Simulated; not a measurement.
# Na16F15O, r2SCAN: a self-consistent calculation at fixed positions

Program: an electronic-structure code (development build), plane waves with its own PAW datasets. The cell is a crystal's, with a point defect. It was generated, and needn't be a real material.

## Input

Lengths are in Å, energies in eV and positions fractional. Keys for the starting density, mixing and convergence are left out.

```yaml
crystal:
  lattice:
    - [-4.63456229, 4.63456229, 4.63456229]
    - [4.63456229, -4.63456229, 4.63456229]
    - [4.63456229, 4.63456229, -4.63456229]
  atoms:
    - { symbol: Na, position: [0.0, 0.0, 0.0] }
    - { symbol: Na, position: [0.0, 0.25, 0.75] }
    - { symbol: Na, position: [0.0, 0.5, 0.5] }
    - { symbol: Na, position: [0.0, 0.75, 0.25] }
    - { symbol: Na, position: [0.25, 0.0, 0.75] }
    - { symbol: Na, position: [0.25, 0.25, 0.5] }
    - { symbol: Na, position: [0.25, 0.5, 0.25] }
    - { symbol: Na, position: [0.25, 0.75, 0.0] }
    - { symbol: Na, position: [0.5, 0.0, 0.5] }
    - { symbol: Na, position: [0.5, 0.25, 0.25] }
    - { symbol: Na, position: [0.5, 0.5, 0.0] }
    - { symbol: Na, position: [0.5, 0.75, 0.75] }
    - { symbol: Na, position: [0.75, 0.0, 0.25] }
    - { symbol: Na, position: [0.75, 0.25, 0.0] }
    - { symbol: Na, position: [0.75, 0.5, 0.75] }
    - { symbol: Na, position: [0.75, 0.75, 0.5] }
    - { symbol: F, position: [0.5, 0.5, 0.5] }
    - { symbol: F, position: [0.5, 0.75, 0.25] }
    - { symbol: F, position: [0.5, 0.0, 0.0] }
    - { symbol: F, position: [0.5, 0.25, 0.75] }
    - { symbol: F, position: [0.75, 0.5, 0.25] }
    - { symbol: F, position: [0.75, 0.75, 0.0] }
    - { symbol: F, position: [0.75, 0.0, 0.75] }
    - { symbol: F, position: [0.75, 0.25, 0.5] }
    - { symbol: F, position: [0.0, 0.5, 0.0] }
    - { symbol: F, position: [0.0, 0.75, 0.75] }
    - { symbol: F, position: [0.0, 0.0, 0.5] }
    - { symbol: F, position: [0.0, 0.25, 0.25] }
    - { symbol: F, position: [0.25, 0.5, 0.75] }
    - { symbol: F, position: [0.25, 0.75, 0.5] }
    - { symbol: F, position: [0.25, 0.0, 0.25] }
    - { symbol: O, position: [0.25, 0.25, 0.0], spin: 1.0 }
kpoints:
  mp_grid: { grid: [3, 3, 3], shift: [0.0, 0.0, 0.0] }
magnetization:
  spin_polarized: true
scf:
  occupations: { method: fermi_dirac }
hamiltonian:
  pseudopotentials: { kind: paw }
  xc: r2scan
basis:
  ecutwfc: 500
```

## Result

- Free energy: -36576.6545 eV per cell, -1143.0205 eV per atom (its zero depends on the PAW datasets)
- Energy extrapolated to zero smearing: -36576.6543 eV per cell
- Valence electrons: 255
- k-points at the start of the run: 14 (the crystal's symmetry wasn't imposed)
- Spin: collinear

Electrons near each atom are the smooth valence density's integral over a sphere (radii in Å: Na 1.40, F 0.96, O 0.95). The spheres may overlap, only waves up to 11 Å⁻¹ are summed, and the values aren't ionic charges. The spin moments are the program's own, from other spheres that don't overlap.

| Atom | Electrons | Spin moment, μB |
|---|---|---|
| Na 1 | 8.43 | 0.01 |
| Na 2 | 8.47 | 0.00 |
| Na 3 | 8.44 | 0.00 |
| Na 4 | 8.44 | 0.00 |
| Na 5 | 8.47 | 0.00 |
| Na 6 | 8.44 | 0.00 |
| Na 7 | 8.47 | 0.00 |
| Na 8 | 8.44 | 0.00 |
| Na 9 | 8.44 | 0.00 |
| Na 10 | 8.47 | 0.00 |
| Na 11 | 8.43 | 0.01 |
| Na 12 | 8.44 | 0.00 |
| Na 13 | 8.44 | 0.00 |
| Na 14 | 8.44 | 0.00 |
| Na 15 | 8.44 | 0.00 |
| Na 16 | 8.44 | 0.00 |
| F 17 | 6.75 | 0.00 |
| F 18 | 6.75 | 0.00 |
| F 19 | 6.75 | 0.00 |
| F 20 | 6.75 | 0.00 |
| F 21 | 6.75 | 0.00 |
| F 22 | 6.75 | 0.00 |
| F 23 | 6.75 | 0.00 |
| F 24 | 6.75 | 0.00 |
| F 25 | 6.75 | 0.00 |
| F 26 | 6.75 | 0.00 |
| F 27 | 6.75 | 0.00 |
| F 28 | 6.75 | 0.00 |
| F 29 | 6.75 | 0.00 |
| F 30 | 6.75 | 0.00 |
| F 31 | 6.75 | 0.00 |
| O 32 | 5.45 | 0.86 |

Long-wave Fourier components of the smooth valence density, as its integral over the cell times exp(-iG·r), in electrons:

| h k l | d, Å | Re | Im |
|---|---|---|---|
| 0 0 1 | 6.554 | -1.07 | 0.00 |
| 0 1 0 | 6.554 | 0.00 | 1.03 |
| 0 1 -1 | 6.554 | 0.00 | 1.03 |
| 1 0 0 | 6.554 | 0.00 | 1.03 |
| 1 0 -1 | 6.554 | 0.00 | 1.03 |
| 1 -1 0 | 6.554 | -1.07 | 0.00 |
| 1 1 -1 | 4.635 | 0.94 | 0.00 |
| 1 -1 1 | 4.635 | -1.14 | 0.00 |
| 1 -1 -1 | 4.635 | -1.14 | 0.00 |
| 0 1 1 | 3.784 | 0.00 | 1.14 |
| 0 1 -2 | 3.784 | 0.00 | 1.14 |
| 0 2 -1 | 3.784 | 1.02 | 0.00 |
| 1 0 1 | 3.784 | 0.00 | 1.14 |
| 1 0 -2 | 3.784 | 0.00 | 1.14 |

This state isn't known to be the ground state.
